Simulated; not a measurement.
# Cs3Sn2As4, PBE with spin-orbit coupling: a self-consistent calculation at fixed positions

Program: an electronic-structure code (development build), plane waves with its own PAW datasets. The cell is a crystal's, with a point defect. It was generated, and needn't be a real material.

## Input

Lengths are in Å, energies in eV and positions fractional. Keys for the starting density, mixing and convergence are left out.

```yaml
crystal:
  lattice:
    - [0.028668, -0.004003, 6.689535]
    - [7.06155, -3.733008, 3.37721]
    - [7.006198, 3.682431, -3.316778]
  atoms:
    - { symbol: Cs, position: [0.345785, 0.00465, 0.695201] }
    - { symbol: Cs, position: [0.182252, 0.694031, 0.019887] }
    - { symbol: Cs, position: [0.847955, 0.30827, 0.994599] }
    - { symbol: Sn, position: [0.253151, 0.498668, 0.509912] }
    - { symbol: Sn, position: [0.772279, 0.48666, 0.507921] }
    - { symbol: As, position: [0.3395, 0.786516, 0.427248] }
    - { symbol: As, position: [0.703548, 0.217385, 0.581198] }
    - { symbol: As, position: [0.192126, 0.413807, 0.789166] }
    - { symbol: As, position: [0.821809, 0.572476, 0.227727] }
kpoints:
  mp_grid: { grid: [4, 3, 3], shift: [0.0, 0.0, 0.0] }
magnetization:
  noncollinear: true
  spin_orbit: true
scf:
  occupations: { method: fermi_dirac, width: 0.116 }
hamiltonian:
  pseudopotentials: { kind: paw_fr }
  xc: pbe
basis:
  ecutwfc: 420
```

## Result

- Free energy: -48504.6594 eV per cell, -5389.4066 eV per atom (its zero depends on the PAW datasets)
- Energy extrapolated to zero smearing: -48504.5367 eV per cell
- Valence electrons: 115
- k-points at the start of the run: 19
- Spin: spinor wavefunctions, with every site's spin moment under 0.01 μB

Electrons near each atom are the smooth valence density's integral over a sphere (radii in Å: Cs 1.40, Sn 1.40, As 1.40). The spheres may overlap, only waves up to 11 Å⁻¹ are summed, and the values aren't ionic charges.

| Atom | Electrons |
|---|---|
| Cs 1 | 6.71 |
| Cs 2 | 6.71 |
| Cs 3 | 6.71 |
| Sn 4 | 12.37 |
| Sn 5 | 12.52 |
| As 6 | 13.98 |
| As 7 | 14.09 |
| As 8 | 14.12 |
| As 9 | 14.15 |

Long-wave Fourier components of the smooth valence density, as its integral over the cell times exp(-iG·r), in electrons:

| h k l | d, Å | Re | Im |
|---|---|---|---|
| 0 1 1 | 7.034 | 34.4 | 6.29 |
| 0 1 0 | 6.577 | -40.4 | -2.43 |
| 0 0 1 | 6.538 | -32.0 | 7.51 |
| 1 1 0 | 6.061 | 4.05 | -9.30 |
| 1 0 -1 | 6.021 | 0.90 | 2.43 |
| 1 1 -1 | 4.969 | 4.70 | 6.28 |
| 1 0 0 | 4.963 | 3.35 | -4.34 |
| 1 2 0 | 4.080 | 29.3 | -4.63 |
| 1 1 1 | 4.058 | -29.8 | 2.71 |
| 1 -1 -1 | 4.052 | 31.9 | 1.39 |
| 1 0 -2 | 4.037 | -28.4 | 2.18 |
| 0 2 1 | 3.975 | -21.8 | 2.36 |
| 0 1 2 | 3.950 | -17.6 | -1.75 |
| 1 2 1 | 3.855 | -3.62 | 1.34 |

This state isn't known to be the ground state.
